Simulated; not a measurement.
# CsMoAs2S7, r2SCAN: a self-consistent calculation at fixed positions

Program: an electronic-structure code (development build), plane waves with its own PAW datasets. The cell is a known structure type with other elements put in, at an estimated volume. It was generated, and needn't be a real material.

## Input

Lengths are in Å, energies in eV and positions fractional. Keys for the starting density, mixing and convergence are left out.

```yaml
crystal:
  lattice:
    - [4.302914, 4.783683, 0.0]
    - [4.302914, -4.783683, 0.0]
    - [0.891492, 0.0, -6.706447]
  atoms:
    - { symbol: Cs, position: [0.89716, 0.10284, 0.0] }
    - { symbol: Mo, position: [0.48837, 0.51163, 0.5] }
    - { symbol: As, position: [0.94007, 0.66113, 0.5753] }
    - { symbol: As, position: [0.33887, 0.05993, 0.4247] }
    - { symbol: S, position: [0.67587, 0.64289, 0.7663] }
    - { symbol: S, position: [0.35711, 0.32413, 0.2337] }
    - { symbol: S, position: [0.84387, 0.52393, 0.3352] }
    - { symbol: S, position: [0.47607, 0.15613, 0.6648] }
    - { symbol: S, position: [0.17438, 0.54942, 0.7166] }
    - { symbol: S, position: [0.45058, 0.82562, 0.2834] }
    - { symbol: S, position: [0.0073, 0.9927, 0.5] }
kpoints:
  mp_grid: { grid: [3, 3, 3], shift: [0.0, 0.0, 0.0] }
magnetization:
  spin_polarized: false
scf:
  occupations: { method: fermi_dirac, width: 0.0323 }
  lower_state_search: "off"
hamiltonian:
  pseudopotentials: { kind: paw }
  xc: r2scan
basis:
  ecutwfc: 500
```

## Result

- Free energy: -26725.9434 eV per cell, -2429.6312 eV per atom (its zero depends on the PAW datasets)
- Energy extrapolated to zero smearing: -26725.9264 eV per cell
- Valence electrons: 95
- k-points at the start of the run: 10
- Spin: not polarised

Electrons near each atom are the smooth valence density's integral over a sphere (radii in Å: Cs 1.40, Mo 1.40, As 1.40, S 1.32). The spheres may overlap, only waves up to 11 Å⁻¹ are summed, and the values aren't ionic charges.

| Atom | Electrons |
|---|---|
| Cs 1 | 6.68 |
| Mo 2 | 12.78 |
| As 3 | 15.32 |
| As 4 | 15.32 |
| S 5 | 5.60 |
| S 6 | 5.60 |
| S 7 | 5.59 |
| S 8 | 5.59 |
| S 9 | 5.62 |
| S 10 | 5.62 |
| S 11 | 5.61 |

Long-wave Fourier components of the smooth valence density, as its integral over the cell times exp(-iG·r), in electrons:

| h k l | d, Å | Re | Im |
|---|---|---|---|
| 0 0 1 | 6.706 | -40.6 | 0.00 |
| 0 1 0 | 6.367 | -6.29 | 5.47 |
| 1 0 0 | 6.367 | -6.29 | -5.47 |
| 0 1 1 | 4.862 | -0.51 | -18.5 |
| 1 0 1 | 4.862 | -0.51 | 18.5 |
| 1 -1 0 | 4.784 | 10.6 | -21.3 |
| 0 1 -1 | 4.406 | 14.7 | 0.15 |
| 1 0 -1 | 4.406 | 14.7 | -0.15 |
| 1 1 0 | 4.265 | -10.2 | 0.00 |
| 1 -1 1 | 3.894 | -4.82 | 25.3 |
| 1 -1 -1 | 3.894 | -4.82 | 25.3 |
| 1 1 1 | 3.835 | -1.13 | 0.00 |
| 1 1 -1 | 3.402 | 19.4 | 0.00 |
| 0 0 2 | 3.353 | 12.8 | 0.00 |

This state isn't known to be the ground state.
